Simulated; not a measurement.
# Ni4Si2O8, PBE +U: a self-consistent calculation at fixed positions

Program: an electronic-structure code (development build), plane waves with its own PAW datasets. The cell matches entry 9005832 of the Crystallography Open Database, at 1.034 times its volume per atom.

## Input

Lengths are in Å, energies in eV and positions fractional. Keys for the starting density, mixing and convergence are left out.

```yaml
crystal:
  lattice:
    - [0.0, 4.06346969, 4.06346969]
    - [4.06346969, 0.0, 4.06346969]
    - [4.06346969, 4.06346969, 0.0]
  atoms:
    - { symbol: Ni, position: [0.625, 0.625, 0.625], spin: 2.0 }
    - { symbol: Ni, position: [0.125, 0.625, 0.625], spin: 2.0 }
    - { symbol: Ni, position: [0.625, 0.625, 0.125], spin: 2.0 }
    - { symbol: Ni, position: [0.625, 0.125, 0.625], spin: 2.0 }
    - { symbol: Si, position: [0.0, 0.0, 0.0] }
    - { symbol: Si, position: [0.25, 0.25, 0.25] }
    - { symbol: O, position: [0.3686, 0.3686, 0.3686] }
    - { symbol: O, position: [0.3558, 0.8814, 0.8814] }
    - { symbol: O, position: [0.3686, 0.3686, 0.8942] }
    - { symbol: O, position: [0.8814, 0.3558, 0.8814] }
    - { symbol: O, position: [0.8942, 0.3686, 0.3686] }
    - { symbol: O, position: [0.8814, 0.8814, 0.8814] }
    - { symbol: O, position: [0.3686, 0.8942, 0.3686] }
    - { symbol: O, position: [0.8814, 0.8814, 0.3558] }
kpoints:
  mp_grid: { grid: [4, 4, 4], shift: [0.0, 0.0, 0.0] }
magnetization:
  spin_polarized: true
scf:
  occupations: { method: gaussian, width: 0.1783 }
hamiltonian:
  pseudopotentials: { kind: paw }
  xc: pbe
  hubbard:
    projectors: all-electron-ortho-atomic
    sites: [{ species: Ni, l: d, u_eff: 6.95 }]
basis:
  ecutwfc: 420
```

## Result

- Free energy: -29166.8411 eV per cell, -2083.3458 eV per atom (its zero depends on the PAW datasets)
- Energy extrapolated to zero smearing: -29166.8411 eV per cell
- Valence electrons: 128
- k-points at the start of the run: 8
- Spin: collinear
- Total spin moment of the cell: about 8.0 μB

Electrons near each atom are the smooth valence density's integral over a sphere (radii in Å: Ni 1.38, Si 1.40, O 0.95). The spheres may overlap, only waves up to 11 Å⁻¹ are summed, and the values aren't ionic charges. The spin moments are the program's own, from other spheres that don't overlap.

| Atom | Electrons | Spin moment, μB |
|---|---|---|
| Ni 1 | 17.48 | 1.73 |
| Ni 2 | 17.48 | 1.73 |
| Ni 3 | 17.48 | 1.73 |
| Ni 4 | 17.48 | 1.73 |
| Si 5 | 6.48 | 0.01 |
| Si 6 | 6.48 | 0.01 |
| O 7 | 5.86 | 0.09 |
| O 8 | 5.86 | 0.09 |
| O 9 | 5.86 | 0.09 |
| O 10 | 5.86 | 0.09 |
| O 11 | 5.86 | 0.09 |
| O 12 | 5.86 | 0.09 |
| O 13 | 5.86 | 0.09 |
| O 14 | 5.86 | 0.09 |

Long-wave Fourier components of the smooth valence density, as its integral over the cell times exp(-iG·r), in electrons:

| h k l | d, Å | Re | Im |
|---|---|---|---|
| 0 0 1 | 4.692 | -18.1 | 18.1 |
| 0 1 0 | 4.692 | -18.1 | 18.1 |
| 1 0 0 | 4.692 | -18.1 | 18.1 |
| 1 1 1 | 4.692 | -18.1 | -18.1 |
| 0 1 -1 | 2.873 | 1.71 | 0.00 |
| 1 0 -1 | 2.873 | 1.71 | 0.00 |
| 1 1 2 | 2.873 | 1.71 | 0.00 |
| 1 2 1 | 2.873 | 1.71 | 0.00 |
| 1 -1 0 | 2.873 | 1.71 | 0.00 |
| 2 1 1 | 2.873 | 1.71 | 0.00 |
| 0 1 2 | 2.450 | 18.0 | 18.0 |
| 0 2 1 | 2.450 | 18.0 | 18.0 |
| 1 0 2 | 2.450 | 18.0 | 18.0 |
| 1 1 -1 | 2.450 | 18.0 | -18.0 |

This state isn't known to be the ground state.
